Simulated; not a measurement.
# Cu2Ag2Se2, a composed functional: a self-consistent calculation at fixed positions

Program: an electronic-structure code (development build), plane waves with its own PAW datasets. The cell matches entry 9008069 of the Crystallography Open Database, at 0.994 times its volume per atom.

## Input

Lengths are in Å, energies in eV and positions fractional. Keys for the starting density, mixing and convergence are left out.

```yaml
crystal:
  lattice:
    - [4.097018, 0.0, 0.0]
    - [0.0, 4.062086, 0.0]
    - [0.0, 0.0, 6.29773]
  atoms:
    - { symbol: Cu, position: [0.25, 0.75, 0.105], spin: 1.0 }
    - { symbol: Cu, position: [0.75, 0.25, 0.895], spin: 1.0 }
    - { symbol: Ag, position: [0.25, 0.25, 0.449] }
    - { symbol: Ag, position: [0.75, 0.75, 0.551] }
    - { symbol: Se, position: [0.25, 0.25, 0.873] }
    - { symbol: Se, position: [0.75, 0.75, 0.127] }
kpoints:
  mp_grid: { grid: [3, 3, 2], shift: [0, 0, 0] }
magnetization:
  spin_polarized: true
scf:
  occupations: { method: gaussian, width: 0.0578 }
hamiltonian:
  pseudopotentials: { kind: paw }
  xc: { preset: r2scan0, exx: 0.123 }
basis:
  ecutwfc: 500
```

## Result

The hybrid ran on the mesh above. Its free energy and density were then corrected to a 5×5×3 mesh, by adding the change that an r2SCAN run showed between the two meshes.

- Free energy: -39420.0668 eV per cell, -6570.0111 eV per atom (its zero depends on the PAW datasets)
- Valence electrons: 108
- k-points at the start of the run: 8
- Spin: collinear
- Total spin moment of the cell: about -0.1 μB

Electrons near each atom are the smooth valence density's integral over a sphere (radii in Å: Cu 1.40, Ag 1.40, Se 1.40). The spheres may overlap, only waves up to 11 Å⁻¹ are summed, and the values aren't ionic charges. The spin moments are the program's own, from other spheres that don't overlap.

| Atom | Electrons | Spin moment, μB |
|---|---|---|
| Cu 1 | 19.41 | 0.02 |
| Cu 2 | 19.41 | 0.02 |
| Ag 3 | 17.92 | 0.00 |
| Ag 4 | 17.92 | 0.00 |
| Se 5 | 15.74 | 0.02 |
| Se 6 | 15.74 | 0.02 |

Long-wave Fourier components of the smooth valence density, as the integral over the cell of the density times exp(-iG·r), in electrons:

| h k l | d, Å | Re | Im |
|---|---|---|---|
| 0 0 1 | 6.298 | 15.7 | 0.00 |
| 1 0 1 | 3.434 | -10.6 | 0.00 |
| 1 0 -1 | 3.434 | 10.6 | 0.00 |
| 0 1 1 | 3.414 | 27.1 | 0.00 |
| 0 1 -1 | 3.414 | -27.1 | 0.00 |
| 0 0 2 | 3.149 | 27.8 | 0.00 |
| 1 1 0 | 2.885 | -17.1 | 0.00 |
| 1 -1 0 | 2.885 | 17.1 | 0.00 |
| 1 1 1 | 2.623 | 29.3 | 0.00 |
| 1 1 -1 | 2.623 | 29.3 | 0.00 |
| 1 -1 1 | 2.623 | -29.3 | 0.00 |
| 1 -1 -1 | 2.623 | -29.3 | 0.00 |
| 1 0 2 | 2.497 | 6.32 | 0.00 |
| 1 0 -2 | 2.497 | -6.32 | 0.00 |

This state isn't known to be the ground state. The atoms' spin moments are those before the correction to the finer mesh.
